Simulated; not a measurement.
# PaO2, B3LYP: a self-consistent calculation at fixed positions

Program: an electronic-structure code (development build), plane waves with its own PAW datasets. The cell matches entry 1539308 of the Crystallography Open Database, at 0.980 times its volume per atom.

## Input

Lengths are in Å, energies in eV and positions fractional. Keys for the starting density, mixing and convergence are left out.

```yaml
crystal:
  lattice:
    - [0.0, 2.740522, 2.740522]
    - [2.740522, 0.0, 2.740522]
    - [2.740522, 2.740522, 0.0]
  atoms:
    - { symbol: Pa, position: [0.0, 0.0, 0.0] }
    - { symbol: O, position: [0.25, 0.25, 0.25] }
    - { symbol: O, position: [0.75, 0.75, 0.75] }
kpoints:
  mp_grid: { grid: [3, 3, 3], shift: [0, 0, 0] }
magnetization:
  spin_polarized: false
scf:
  occupations: { method: cold, width: 0.222 }
hamiltonian:
  pseudopotentials: { kind: paw }
  xc: b3lyp
basis:
  ecutwfc: 420
```

## Result

The hybrid ran on the mesh above. Its free energy and density were then corrected to a 6×6×6 mesh, by adding the change that a BLYP run showed between the two meshes.

- Free energy: -14804.6375 eV per cell, -4934.8792 eV per atom (its zero depends on the PAW datasets)
- Valence electrons: 25
- k-points at the start of the run: 4
- Spin: not polarised

Electrons near each atom are the smooth valence density's integral over a sphere (radii in Å: Pa 1.40, O 0.95). The spheres may overlap, only waves up to 11 Å⁻¹ are summed, and the values aren't ionic charges.

| Atom | Electrons |
|---|---|
| Pa 1 | 9.68 |
| O 2 | 5.80 |
| O 3 | 5.80 |

Long-wave Fourier components of the smooth valence density, as its integral over the cell times exp(-iG·r), in electrons:

| h k l | d, Å | Re | Im |
|---|---|---|---|
| 1 1 1 | 3.164 | 5.14 | 0.00 |
| 0 1 0 | 3.164 | 5.14 | 0.00 |
| 1 0 0 | 3.164 | 5.14 | 0.00 |
| 0 0 1 | 3.164 | 5.14 | 0.00 |
| 0 1 1 | 2.740 | -4.59 | 0.00 |
| 1 0 1 | 2.740 | -4.59 | 0.00 |
| 1 1 0 | 2.740 | -4.59 | 0.00 |
| 1 1 2 | 1.938 | 7.36 | 0.00 |
| 1 -1 0 | 1.938 | 7.36 | 0.00 |
| 0 1 -1 | 1.938 | 7.36 | 0.00 |
| 1 0 -1 | 1.938 | 7.36 | 0.00 |
| 1 2 1 | 1.938 | 7.36 | 0.00 |
| 2 1 1 | 1.938 | 7.36 | 0.00 |
| 0 2 1 | 1.653 | 0.62 | 0.00 |

A later search on this cell and these settings reached a state 4.3 meV per atom lower, so the state above isn't the ground state.
